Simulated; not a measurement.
# Zr8Br8, RPBE: a self-consistent calculation at fixed positions

Program: an electronic-structure code (development build), plane waves with its own PAW datasets. The cell is a slab in vacuum. It was generated, and needn't be a real material.

## Input

Lengths are in Å, energies in eV and positions fractional. Keys for the starting density, mixing and convergence are left out.

```yaml
crystal:
  lattice:
    - [3.434802, 0.0, 0.0]
    - [-0.219181, 9.264317, 0.0]
    - [0.0, 0.0, 22.664731]
  atoms:
    - { symbol: Zr, position: [0.007295, 0.403013, 0.045113] }
    - { symbol: Zr, position: [0.461941, 0.47983, 0.17514] }
    - { symbol: Zr, position: [0.996493, 0.503595, 0.309947] }
    - { symbol: Zr, position: [0.482712, 0.589411, 0.444739] }
    - { symbol: Zr, position: [0.548299, 0.658578, 0.077255] }
    - { symbol: Zr, position: [0.010817, 0.736672, 0.197876] }
    - { symbol: Zr, position: [0.524869, 0.783807, 0.33483] }
    - { symbol: Zr, position: [0.986838, 0.857987, 0.456127] }
    - { symbol: Br, position: [0.003189, 0.887382, 0.089947] }
    - { symbol: Br, position: [0.489326, 0.940658, 0.225251] }
    - { symbol: Br, position: [0.985283, 0.990402, 0.354632] }
    - { symbol: Br, position: [0.564269, 0.065235, 0.476861] }
    - { symbol: Br, position: [0.503941, 0.193549, 0.028823] }
    - { symbol: Br, position: [0.012571, 0.245027, 0.158689] }
    - { symbol: Br, position: [0.458266, 0.306191, 0.282925] }
    - { symbol: Br, position: [0.962966, 0.367403, 0.40709] }
kpoints:
  mp_grid: { grid: [5, 2, 1], shift: [0.0, 0.0, 0.0] }
magnetization:
  spin_polarized: false
scf:
  occupations: { method: fermi_dirac }
  lower_state_search: "off"
hamiltonian:
  pseudopotentials: { kind: paw }
  xc: rpbe
basis:
  ecutwfc: 420
```

## Result

- Free energy: -55850.2722 eV per cell, -3490.6420 eV per atom (its zero depends on the PAW datasets)
- Energy extrapolated to zero smearing: -55850.1079 eV per cell
- Valence electrons: 152
- k-points at the start of the run: 6
- Spin: not polarised

Electrons near each atom are the smooth valence density's integral over a sphere (radii in Å: Zr 1.40, Br 1.40). The spheres may overlap, only waves up to 11 Å⁻¹ are summed, and the values aren't ionic charges.

| Atom | Electrons |
|---|---|
| Zr 1 | 9.97 |
| Zr 2 | 10.08 |
| Zr 3 | 10.10 |
| Zr 4 | 9.94 |
| Zr 5 | 10.10 |
| Zr 6 | 10.08 |
| Zr 7 | 10.07 |
| Zr 8 | 10.11 |
| Br 9 | 6.20 |
| Br 10 | 6.25 |
| Br 11 | 6.32 |
| Br 12 | 6.24 |
| Br 13 | 6.21 |
| Br 14 | 6.17 |
| Br 15 | 6.28 |
| Br 16 | 6.25 |

Long-wave Fourier components of the smooth valence density, as its integral over the cell times exp(-iG·r), in electrons:

| h k l | d, Å | Re | Im |
|---|---|---|---|
| 0 0 1 | 22.665 | -2.66 | -93.5 |
| 0 0 2 | 11.332 | 6.05 | -0.02 |
| 0 1 0 | 9.264 | -19.1 | 19.3 |
| 0 1 1 | 8.576 | 2.54 | 2.75 |
| 0 1 -1 | 8.576 | -27.4 | -27.2 |
| 0 0 3 | 7.555 | -3.02 | -34.2 |
| 0 1 2 | 7.173 | 0.13 | 3.19 |
| 0 1 -2 | 7.173 | 8.70 | -10.5 |
| 0 1 3 | 5.855 | 1.51 | -4.44 |
| 0 1 -3 | 5.855 | -11.7 | -14.3 |
| 0 0 4 | 5.666 | 2.59 | 0.81 |
| 0 1 4 | 4.834 | -1.85 | -1.53 |
| 0 1 -4 | 4.834 | 10.1 | -10.9 |
| 0 2 0 | 4.632 | 1.55 | 13.2 |

This state isn't known to be the ground state.
